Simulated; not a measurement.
# Ir2Ge2Ba, PBE: a self-consistent calculation at fixed positions

Program: an electronic-structure code (development build), plane waves with its own PAW datasets. The cell is a known structure type with other elements put in, at an estimated volume. It was generated, and needn't be a real material.

## Input

Lengths are in Å, energies in eV and positions fractional. Keys for the starting density, mixing and convergence are left out.

```yaml
crystal:
  lattice:
    - [0.0, 4.24948, 0.0]
    - [4.24948, 0.0, 0.0]
    - [2.12474, 2.12474, -6.159317]
  atoms:
    - { symbol: Ir, position: [0.75, 0.25, 0.5] }
    - { symbol: Ir, position: [0.25, 0.75, 0.5] }
    - { symbol: Ge, position: [0.375, 0.375, 0.25] }
    - { symbol: Ge, position: [0.625, 0.625, 0.75] }
    - { symbol: Ba, position: [0.0, 0.0, 0.0] }
kpoints:
  mp_grid: { grid: [5, 5, 3], shift: [0.0, 0.0, 0.0] }
magnetization:
  spin_polarized: false
scf:
  occupations: { method: fermi_dirac }
  lower_state_search: "off"
hamiltonian:
  pseudopotentials: { kind: paw }
  xc: pbe
basis:
  ecutwfc: 420
```

## Result

- Free energy: -38412.3886 eV per cell, -7682.4777 eV per atom (its zero depends on the PAW datasets)
- Energy extrapolated to zero smearing: -38412.3548 eV per cell
- Valence electrons: 72
- k-points at the start of the run: 24
- Spin: not polarised

Electrons near each atom are the smooth valence density's integral over a sphere (radii in Å: Ir 1.40, Ge 1.40, Ba 1.40). The spheres may overlap, only waves up to 11 Å⁻¹ are summed, and the values aren't ionic charges.

| Atom | Electrons |
|---|---|
| Ir 1 | 15.85 |
| Ir 2 | 15.85 |
| Ge 3 | 13.02 |
| Ge 4 | 13.02 |
| Ba 5 | 7.33 |

Long-wave Fourier components of the smooth valence density, as the integral over the cell of the density times exp(-iG·r), in electrons:

| h k l | d, Å | Re | Im |
|---|---|---|---|
| 0 0 1 | 6.159 | -22.4 | 0.00 |
| 0 1 0 | 4.017 | -10.5 | 0.00 |
| 0 1 1 | 4.017 | -10.5 | 0.00 |
| 1 0 0 | 4.017 | -10.5 | 0.00 |
| 1 0 1 | 4.017 | -10.5 | 0.00 |
| 0 0 2 | 3.080 | 4.10 | 0.00 |
| 1 1 1 | 3.005 | 2.89 | 0.00 |
| 1 -1 0 | 3.005 | 2.89 | 0.00 |
| 0 1 2 | 2.953 | 16.8 | 0.00 |
| 0 1 -1 | 2.953 | 16.8 | 0.00 |
| 1 0 2 | 2.953 | 16.8 | 0.00 |
| 1 0 -1 | 2.953 | 16.8 | 0.00 |
| 1 1 0 | 2.701 | 20.5 | 0.00 |
| 1 1 2 | 2.701 | 20.5 | 0.00 |

This state isn't known to be the ground state.
